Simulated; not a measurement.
# Mn2V2As2, HSE06: a self-consistent calculation at fixed positions

Program: an electronic-structure code (development build), plane waves with its own PAW datasets. The cell matches entry 1008988 of the Crystallography Open Database, at 1.004 times its volume per atom.

## Input

Lengths are in Å, energies in eV and positions fractional. Keys for the starting density, mixing and convergence are left out.

```yaml
crystal:
  lattice:
    - [3.7269, 0.0, 0.0]
    - [0.0, 3.7269, 0.0]
    - [0.0, 0.0, 6.491536]
  atoms:
    - { symbol: Mn, position: [0.0, 0.5, 0.351] }
    - { symbol: Mn, position: [0.5, 0.0, 0.649] }
    - { symbol: V, position: [0.0, 0.0, 0.0] }
    - { symbol: V, position: [0.5, 0.5, 0.0] }
    - { symbol: As, position: [0.0, 0.5, 0.727] }
    - { symbol: As, position: [0.5, 0.0, 0.273] }
kpoints:
  mp_grid: { grid: [3, 3, 2], shift: [0, 0, 0] }
magnetization:
  spin_polarized: false
scf:
  occupations: { method: fermi_dirac, width: 0.0163 }
hamiltonian:
  pseudopotentials: { kind: paw }
  xc: hse06
basis:
  ecutwfc: 420
```

## Result

The hybrid ran on the mesh above. Its free energy and density were then corrected to a 5×5×3 mesh, by adding the change that a PBE run showed between the two meshes.

- Free energy: -23329.3020 eV per cell, -3888.2170 eV per atom (its zero depends on the PAW datasets)
- Valence electrons: 86
- k-points at the start of the run: 6
- Spin: not polarised

Electrons near each atom are the smooth valence density's integral over a sphere (radii in Å: Mn 1.40, V 1.40, As 1.40). The spheres may overlap, only waves up to 11 Å⁻¹ are summed, and the values aren't ionic charges.

| Atom | Electrons |
|---|---|
| Mn 1 | 14.38 |
| Mn 2 | 14.38 |
| V 3 | 12.37 |
| V 4 | 12.37 |
| As 5 | 14.42 |
| As 6 | 14.42 |

Long-wave Fourier components of the smooth valence density, as its integral over the cell times exp(-iG·r), in electrons:

| h k l | d, Å | Re | Im |
|---|---|---|---|
| 0 0 1 | 6.492 | 3.11 | 0.00 |
| 0 0 2 | 3.246 | -9.09 | 0.00 |
| 0 1 1 | 3.232 | 0.00 | -3.25 |
| 0 1 -1 | 3.232 | 0.00 | 3.25 |
| 1 0 1 | 3.232 | 0.00 | 3.25 |
| 1 0 -1 | 3.232 | 0.00 | -3.25 |
| 1 1 0 | 2.635 | -22.5 | 0.00 |
| 1 -1 0 | 2.635 | -22.5 | 0.00 |
| 0 1 2 | 2.448 | 0.00 | -12.2 |
| 0 1 -2 | 2.448 | 0.00 | 12.2 |
| 1 0 2 | 2.448 | 0.00 | 12.2 |
| 1 0 -2 | 2.448 | 0.00 | -12.2 |
| 1 1 1 | 2.442 | 27.0 | 0.00 |
| 1 1 -1 | 2.442 | 27.0 | 0.00 |

This state isn't known to be the ground state.
